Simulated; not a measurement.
# Li4Tl2Mg2, r2SCAN: a self-consistent calculation at fixed positions

Program: an electronic-structure code (development build), plane waves with its own PAW datasets. The cell is disordered. It was generated, and needn't be a real material.

## Input

Lengths are in Å, energies in eV and positions fractional. Keys for the starting density, mixing and convergence are left out.

```yaml
crystal:
  lattice:
    - [4.826587, 0.612962, 0.869053]
    - [-1.09412, 5.772888, -0.473473]
    - [-0.617689, 0.417667, 6.069597]
  atoms:
    - { symbol: Li, position: [0.969094, 0.387774, 0.069744] }
    - { symbol: Li, position: [0.176812, 0.133284, 0.364229] }
    - { symbol: Li, position: [0.332814, 0.792153, 0.953108] }
    - { symbol: Li, position: [0.471449, 0.279321, 0.945605] }
    - { symbol: Tl, position: [0.812007, 0.820847, 0.171247] }
    - { symbol: Tl, position: [0.93353, 0.476862, 0.628973] }
    - { symbol: Mg, position: [0.448453, 0.613635, 0.520489] }
    - { symbol: Mg, position: [0.642659, 0.063508, 0.563734] }
kpoints:
  mp_grid: { grid: [4, 3, 3], shift: [0.0, 0.5, 0.0] }
magnetization:
  spin_polarized: false
scf:
  occupations: { method: fermi_dirac }
  lower_state_search: "off"
hamiltonian:
  pseudopotentials: { kind: paw }
  xc: r2scan
basis:
  ecutwfc: 500
```

## Result

- Free energy: -27589.7466 eV per cell, -3448.7183 eV per atom (its zero depends on the PAW datasets)
- Energy extrapolated to zero smearing: -27589.6985 eV per cell
- Valence electrons: 58
- k-points at the start of the run: 19
- Spin: not polarised

Electrons near each atom are the smooth valence density's integral over a sphere (radii in Å: Li 1.40, Tl 1.40, Mg 1.40). The spheres may overlap, only waves up to 11 Å⁻¹ are summed, and the values aren't ionic charges.

| Atom | Electrons |
|---|---|
| Li 1 | 2.57 |
| Li 2 | 2.63 |
| Li 3 | 2.57 |
| Li 4 | 2.52 |
| Tl 5 | 11.35 |
| Tl 6 | 11.45 |
| Mg 7 | 9.00 |
| Mg 8 | 8.93 |

Long-wave Fourier components of the smooth valence density, as its integral over the cell times exp(-iG·r), in electrons:

| h k l | d, Å | Re | Im |
|---|---|---|---|
| 0 0 1 | 6.093 | -14.0 | 1.56 |
| 0 1 0 | 5.878 | -4.63 | 7.12 |
| 1 0 0 | 4.911 | -0.38 | 13.2 |
| 0 1 1 | 4.256 | 12.4 | -6.09 |
| 0 1 -1 | 4.205 | -1.99 | 10.8 |
| 1 0 1 | 3.993 | 8.27 | -4.80 |
| 1 -1 0 | 3.915 | -3.74 | 7.68 |
| 1 0 -1 | 3.674 | 4.51 | 0.34 |
| 1 1 0 | 3.638 | -8.13 | 3.24 |
| 1 -1 1 | 3.387 | 7.50 | -23.4 |
| 1 1 1 | 3.225 | 1.00 | 3.28 |
| 1 -1 -1 | 3.208 | 6.75 | 6.74 |
| 0 0 2 | 3.046 | 11.3 | -17.2 |
| 1 1 -1 | 3.031 | -5.00 | 0.41 |

This state isn't known to be the ground state.
